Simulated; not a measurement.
# NAuCa3, a composed functional: a self-consistent calculation at fixed positions

Program: an electronic-structure code (development build), plane waves with its own PAW datasets. The cell is strained, with displaced atoms. It was generated, and needn't be a real material.

## Input

Lengths are in Å, energies in eV and positions fractional. Keys for the starting density, mixing and convergence are left out.

```yaml
crystal:
  lattice:
    - [4.949927, -0.01708, 0.02679]
    - [-0.01708, 4.798731, 0.118086]
    - [0.02679, 0.118086, 4.817072]
  atoms:
    - { symbol: "N", position: [0.473997, 0.462882, 0.544002] }
    - { symbol: Au, position: [0.99131, 0.97384, 0.948374] }
    - { symbol: Ca, position: [0.993136, 0.481777, 0.493181] }
    - { symbol: Ca, position: [0.469157, 0.002271, 0.480151] }
    - { symbol: Ca, position: [0.514897, 0.46679, 0.995066] }
kpoints:
  mp_grid: { grid: [4, 4, 4], shift: [0.0, 0.5, 0.5] }
magnetization:
  spin_polarized: false
scf:
  occupations: { method: fermi_dirac, width: 0.0983 }
  lower_state_search: "off"
hamiltonian:
  pseudopotentials: { kind: paw }
  xc: { exchange: rpw86, correlation: lda }
basis:
  ecutwfc: 420
```

## Result

- Free energy: -19292.7323 eV per cell, -3858.5465 eV per atom (its zero depends on the PAW datasets)
- Energy extrapolated to zero smearing: -19292.6877 eV per cell
- Valence electrons: 54
- k-points at the start of the run: 32
- Spin: not polarised

Electrons near each atom are the smooth valence density's integral over a sphere (radii in Å: N 1.02, Au 1.40, Ca 1.40). The spheres may overlap, only waves up to 11 Å⁻¹ are summed, and the values aren't ionic charges.

| Atom | Electrons |
|---|---|
| N 1 | 4.85 |
| Au 2 | 17.81 |
| Ca 3 | 8.53 |
| Ca 4 | 8.60 |
| Ca 5 | 8.63 |

Long-wave Fourier components of the smooth valence density, as the integral over the cell of the density times exp(-iG·r), in electrons:

| h k l | d, Å | Re | Im |
|---|---|---|---|
| 1 0 0 | 4.950 | 3.71 | -0.33 |
| 0 0 1 | 4.812 | 2.86 | 5.28 |
| 0 1 0 | 4.794 | 3.58 | -1.06 |
| 0 1 1 | 3.483 | 9.53 | 4.82 |
| 1 0 1 | 3.470 | 9.73 | 6.25 |
| 1 -1 0 | 3.457 | 10.7 | -4.44 |
| 1 0 -1 | 3.431 | 10.1 | -0.55 |
| 1 1 0 | 3.431 | 10.4 | 3.04 |
| 0 1 -1 | 3.316 | 10.1 | 0.10 |
| 1 1 1 | 2.852 | 21.9 | 8.83 |
| 1 -1 -1 | 2.845 | 22.5 | -7.31 |
| 1 -1 1 | 2.771 | 22.8 | 3.60 |
| 1 1 -1 | 2.739 | 23.7 | -1.86 |
| 2 0 0 | 2.475 | 26.1 | 3.33 |

This state isn't known to be the ground state.
